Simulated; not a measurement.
# Pb2Pt4O8, PBE: a self-consistent calculation at fixed positions

Program: an electronic-structure code (development build), plane waves with its own PAW datasets. The cell matches entry 1004132 of the Crystallography Open Database, at 1.034 times its volume per atom.

## Input

Lengths are in Å, energies in eV and positions fractional. Keys for the starting density, mixing and convergence are left out.

```yaml
crystal:
  lattice:
    - [6.184116, 0.0, 0.0]
    - [-2.867448, 6.082327, 0.0]
    - [-1.808804, -1.627985, 5.056838]
  atoms:
    - { symbol: Pb, position: [0.75, 0.8609, 0.143] }
    - { symbol: Pb, position: [0.25, 0.1391, 0.857] }
    - { symbol: Pt, position: [0.0, 0.5, 0.5] }
    - { symbol: Pt, position: [0.5, 0.0, 0.5] }
    - { symbol: Pt, position: [0.0, 0.5, 0.0] }
    - { symbol: Pt, position: [0.5, 0.5, 0.5] }
    - { symbol: O, position: [0.598, 0.282, 0.35] }
    - { symbol: O, position: [0.402, 0.718, 0.65] }
    - { symbol: O, position: [0.336, 0.5, 0.12] }
    - { symbol: O, position: [0.664, 0.5, 0.88] }
    - { symbol: O, position: [0.163, 0.85, 0.176] }
    - { symbol: O, position: [0.837, 0.15, 0.824] }
    - { symbol: O, position: [0.127, 0.274, 0.481] }
    - { symbol: O, position: [0.873, 0.726, 0.519] }
kpoints:
  mp_grid: { grid: [4, 3, 4], shift: [0.0, 0.5, 0.0] }
magnetization:
  spin_polarized: false
scf:
  occupations: { method: fermi_dirac }
  lower_state_search: "off"
hamiltonian:
  pseudopotentials: { kind: paw }
  xc: pbe
basis:
  ecutwfc: 420
```

## Result

- Free energy: -78434.4768 eV per cell, -5602.4626 eV per atom (its zero depends on the PAW datasets)
- Energy extrapolated to zero smearing: -78434.3720 eV per cell
- Valence electrons: 148
- k-points at the start of the run: 26
- Spin: not polarised

Electrons near each atom are the smooth valence density's integral over a sphere (radii in Å: Pb 1.40, Pt 1.40, O 0.95). The spheres may overlap, only waves up to 11 Å⁻¹ are summed, and the values aren't ionic charges.

| Atom | Electrons |
|---|---|
| Pb 1 | 11.83 |
| Pb 2 | 11.83 |
| Pt 3 | 17.25 |
| Pt 4 | 17.15 |
| Pt 5 | 17.27 |
| Pt 6 | 17.35 |
| O 7 | 5.66 |
| O 8 | 5.66 |
| O 9 | 5.67 |
| O 10 | 5.67 |
| O 11 | 5.61 |
| O 12 | 5.61 |
| O 13 | 5.63 |
| O 14 | 5.63 |

Long-wave Fourier components of the smooth valence density, as the integral over the cell of the density times exp(-iG·r), in electrons:

| h k l | d, Å | Re | Im |
|---|---|---|---|
| 0 1 0 | 5.790 | -24.6 | 0.00 |
| 1 -1 0 | 5.361 | -9.63 | 0.00 |
| 1 0 0 | 5.080 | -1.06 | 0.00 |
| 0 0 1 | 5.057 | -20.3 | 0.00 |
| 1 0 -1 | 4.700 | 18.8 | 0.00 |
| 0 1 -1 | 4.564 | -4.42 | 0.00 |
| 1 -1 -1 | 4.008 | 6.81 | 0.00 |
| 1 -1 1 | 3.419 | 6.75 | 0.00 |
| 1 1 -1 | 3.372 | -14.0 | 0.00 |
| 0 1 1 | 3.336 | 12.7 | 0.00 |
| 1 -2 0 | 3.324 | 3.16 | 0.00 |
| 1 1 0 | 3.126 | -21.4 | 0.00 |
| 1 0 1 | 3.009 | 21.4 | 0.00 |
| 2 -1 -1 | 2.986 | -26.0 | 0.00 |

This state isn't known to be the ground state.
